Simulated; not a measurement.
# CrN, r2SCAN +U: a self-consistent calculation at fixed positions

Program: an electronic-structure code (development build), plane waves with its own PAW datasets. The cell is a known structure type with other elements put in, then strained and with its atoms displaced. It was generated, and needn't be a real material.

## Input

Lengths are in Å, energies in eV and positions fractional. Keys for the starting density, mixing and convergence are left out.

```yaml
crystal:
  lattice:
    - [-0.005358, 2.081951, 2.101963]
    - [2.050223, 0.041162, 2.055443]
    - [2.109611, 2.094818, -0.018225]
  atoms:
    - { symbol: Cr, position: [0.959834, 0.007329, 0.051972] }
    - { symbol: "N", position: [0.463974, 0.52338, 0.521767] }
kpoints:
  mp_grid: { grid: [7, 8, 7], shift: [0.0, 0.5, 0.0] }
magnetization:
  spin_polarized: false
scf:
  occupations: { method: fermi_dirac }
  lower_state_search: "off"
hamiltonian:
  pseudopotentials: { kind: paw }
  xc: r2scan
  hubbard:
    projectors: all-electron-ortho-atomic
    sites: [{ species: Cr, l: d, u_eff: 1.51 }]
basis:
  ecutwfc: 500
```

## Result

- Free energy: -3766.0561 eV per cell, -1883.0280 eV per atom (its zero depends on the PAW datasets)
- Energy extrapolated to zero smearing: -3766.0021 eV per cell
- Valence electrons: 19
- k-points at the start of the run: 196
- Spin: not polarised

Electrons near each atom are the smooth valence density's integral over a sphere (radii in Å: Cr 1.40, N 1.02). The spheres may overlap, only waves up to 11 Å⁻¹ are summed, and the values aren't ionic charges.

| Atom | Electrons |
|---|---|
| Cr 1 | 14.00 |
| N 2 | 5.03 |

Eigenvalues of the Hubbard occupation matrices (for one spin):

- Cr 1 3d: 0.33 0.34 0.51 0.58 0.64

Long-wave Fourier components of the smooth valence density, as its integral over the cell times exp(-iG·r), in electrons:

| h k l | d, Å | Re | Im |
|---|---|---|---|
| 0 0 1 | 2.435 | 4.80 | -2.21 |
| 1 0 0 | 2.415 | 4.99 | 1.37 |
| 1 1 1 | 2.408 | 5.11 | -0.80 |
| 0 1 0 | 2.344 | 5.09 | 0.05 |
| 1 1 0 | 2.087 | 8.95 | 1.59 |
| 0 1 1 | 2.081 | 8.52 | -3.12 |
| 1 0 1 | 2.067 | 8.99 | -0.31 |
| 1 0 -1 | 1.497 | 4.72 | 2.81 |
| 1 1 2 | 1.486 | 4.96 | -2.09 |
| 2 1 1 | 1.479 | 5.30 | 0.74 |
| 0 1 -1 | 1.458 | 5.02 | 1.16 |
| 1 2 1 | 1.451 | 5.05 | -0.89 |
| 1 -1 0 | 1.448 | 4.85 | 1.57 |
| 0 1 2 | 1.273 | 1.98 | -1.87 |

This state isn't known to be the ground state.
